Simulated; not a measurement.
# Ba2ZnCo2, PBE: a self-consistent calculation at fixed positions

Program: an electronic-structure code (development build), plane waves with its own PAW datasets. The cell is a known structure type with other elements put in, at an estimated volume. It was generated, and needn't be a real material.

## Input

Lengths are in Å, energies in eV and positions fractional. Keys for the starting density, mixing and convergence are left out.

```yaml
crystal:
  lattice:
    - [0.0, 4.252939, 0.0]
    - [4.252939, 0.0, 0.0]
    - [2.12647, 2.12647, -6.68619]
  atoms:
    - { symbol: Ba, position: [0.3443, 0.3443, 0.3114] }
    - { symbol: Ba, position: [0.6557, 0.6557, 0.6886] }
    - { symbol: Zn, position: [0.0, 0.0, 0.0] }
    - { symbol: Co, position: [0.1411, 0.1411, 0.7178] }
    - { symbol: Co, position: [0.8589, 0.8589, 0.2822] }
kpoints:
  mp_grid: { grid: [5, 5, 3], shift: [0.5, 0.5, 0.0] }
magnetization:
  spin_polarized: false
scf:
  occupations: { method: fermi_dirac }
  lower_state_search: "off"
hamiltonian:
  pseudopotentials: { kind: paw }
  xc: pbe
basis:
  ecutwfc: 420
```

## Result

- Free energy: -25464.3291 eV per cell, -5092.8658 eV per atom (its zero depends on the PAW datasets)
- Energy extrapolated to zero smearing: -25464.2066 eV per cell
- Valence electrons: 66
- k-points at the start of the run: 24
- Spin: not polarised

Electrons near each atom are the smooth valence density's integral over a sphere (radii in Å: Ba 1.40, Zn 1.40, Co 1.39). The spheres may overlap, only waves up to 11 Å⁻¹ are summed, and the values aren't ionic charges.

| Atom | Electrons |
|---|---|
| Ba 1 | 7.50 |
| Ba 2 | 7.50 |
| Zn 3 | 12.62 |
| Co 4 | 17.04 |
| Co 5 | 17.04 |

Long-wave Fourier components of the smooth valence density, as its integral over the cell times exp(-iG·r), in electrons:

| h k l | d, Å | Re | Im |
|---|---|---|---|
| 0 0 1 | 6.686 | -1.26 | 0.00 |
| 0 1 0 | 4.053 | 22.0 | 0.00 |
| 0 1 1 | 4.053 | 22.0 | 0.00 |
| 1 0 0 | 4.053 | 22.0 | 0.00 |
| 1 0 1 | 4.053 | 22.0 | 0.00 |
| 0 0 2 | 3.343 | -21.7 | 0.00 |
| 0 1 2 | 3.077 | -7.17 | 0.00 |
| 0 1 -1 | 3.077 | -7.17 | 0.00 |
| 1 0 2 | 3.077 | -7.17 | 0.00 |
| 1 0 -1 | 3.077 | -7.17 | 0.00 |
| 1 1 1 | 3.007 | 40.5 | 0.00 |
| 1 -1 0 | 3.007 | 40.5 | 0.00 |
| 1 1 0 | 2.743 | 1.02 | 0.00 |
| 1 1 2 | 2.743 | 1.02 | 0.00 |

This state isn't known to be the ground state.
